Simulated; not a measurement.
# F8Tl2PdHg2, r2SCAN: a self-consistent calculation at fixed positions

Program: an electronic-structure code (development build), plane waves with its own PAW datasets. The cell is a known structure type with other elements put in, then strained and with its atoms displaced. It was generated, and needn't be a real material.

## Input

Lengths are in Å, energies in eV and positions fractional. Keys for the starting density, mixing and convergence are left out.

```yaml
crystal:
  lattice:
    - [4.729618, 2.716121, -0.011398]
    - [4.81354, -2.857796, 0.04307]
    - [2.685198, 0.034258, -7.779011]
  atoms:
    - { symbol: F, position: [0.913314, 0.944903, 0.688904] }
    - { symbol: F, position: [0.048419, 0.095252, 0.300623] }
    - { symbol: Tl, position: [0.398351, 0.383002, 0.847752] }
    - { symbol: Tl, position: [0.617148, 0.601649, 0.169459] }
    - { symbol: Pd, position: [0.987109, 0.993514, 0.000808] }
    - { symbol: F, position: [0.378121, 0.357935, 0.488956] }
    - { symbol: F, position: [0.606143, 0.677687, 0.537443] }
    - { symbol: Hg, position: [0.149391, 0.137057, 0.607489] }
    - { symbol: Hg, position: [0.852951, 0.845314, 0.40055] }
    - { symbol: F, position: [0.921588, 0.382507, 0.868901] }
    - { symbol: F, position: [0.593881, 0.127536, 0.13976] }
    - { symbol: F, position: [0.089428, 0.648906, 0.120664] }
    - { symbol: F, position: [0.396624, 0.891351, 0.876779] }
kpoints:
  mp_grid: { grid: [4, 4, 3], shift: [0.0, 0.0, 0.5] }
magnetization:
  spin_polarized: false
scf:
  occupations: { method: fermi_dirac }
  lower_state_search: "off"
hamiltonian:
  pseudopotentials: { kind: paw }
  xc: r2scan
basis:
  ecutwfc: 500
```

## Result

- Free energy: -64033.4947 eV per cell, -4925.6534 eV per atom (its zero depends on the PAW datasets)
- Energy extrapolated to zero smearing: -64033.4946 eV per cell
- Valence electrons: 140
- k-points at the start of the run: 26
- Spin: not polarised

Electrons near each atom are the smooth valence density's integral over a sphere (radii in Å: F 0.96, Tl 1.40, Pd 1.40, Hg 1.40). The spheres may overlap, only waves up to 11 Å⁻¹ are summed, and the values aren't ionic charges.

| Atom | Electrons |
|---|---|
| F 1 | 6.72 |
| F 2 | 6.69 |
| Tl 3 | 11.16 |
| Tl 4 | 11.15 |
| Pd 5 | 17.77 |
| F 6 | 6.68 |
| F 7 | 6.72 |
| Hg 8 | 18.64 |
| Hg 9 | 18.65 |
| F 10 | 6.70 |
| F 11 | 6.71 |
| F 12 | 6.81 |
| F 13 | 6.69 |

Long-wave Fourier components of the smooth valence density, as its integral over the cell times exp(-iG·r), in electrons:

| h k l | d, Å | Re | Im |
|---|---|---|---|
| 0 0 1 | 7.787 | 0.41 | 0.83 |
| 0 1 0 | 4.816 | 24.8 | 0.54 |
| 1 0 0 | 4.670 | 21.3 | 2.01 |
| 1 1 1 | 4.604 | 32.0 | 0.82 |
| 1 1 0 | 4.514 | 10.3 | 1.80 |
| 0 1 1 | 4.415 | 13.1 | 0.28 |
| 1 0 1 | 4.374 | 17.9 | -0.72 |
| 0 0 2 | 3.893 | 14.8 | -2.08 |
| 0 1 -1 | 3.837 | -21.2 | -2.21 |
| 1 0 -1 | 3.715 | -19.5 | 0.24 |
| 1 1 2 | 3.575 | -12.5 | 2.10 |
| 1 1 -1 | 3.451 | 3.68 | 2.78 |
| 1 0 2 | 3.303 | 0.28 | -1.30 |
| 0 1 2 | 3.289 | 3.00 | 1.57 |

This state isn't known to be the ground state.
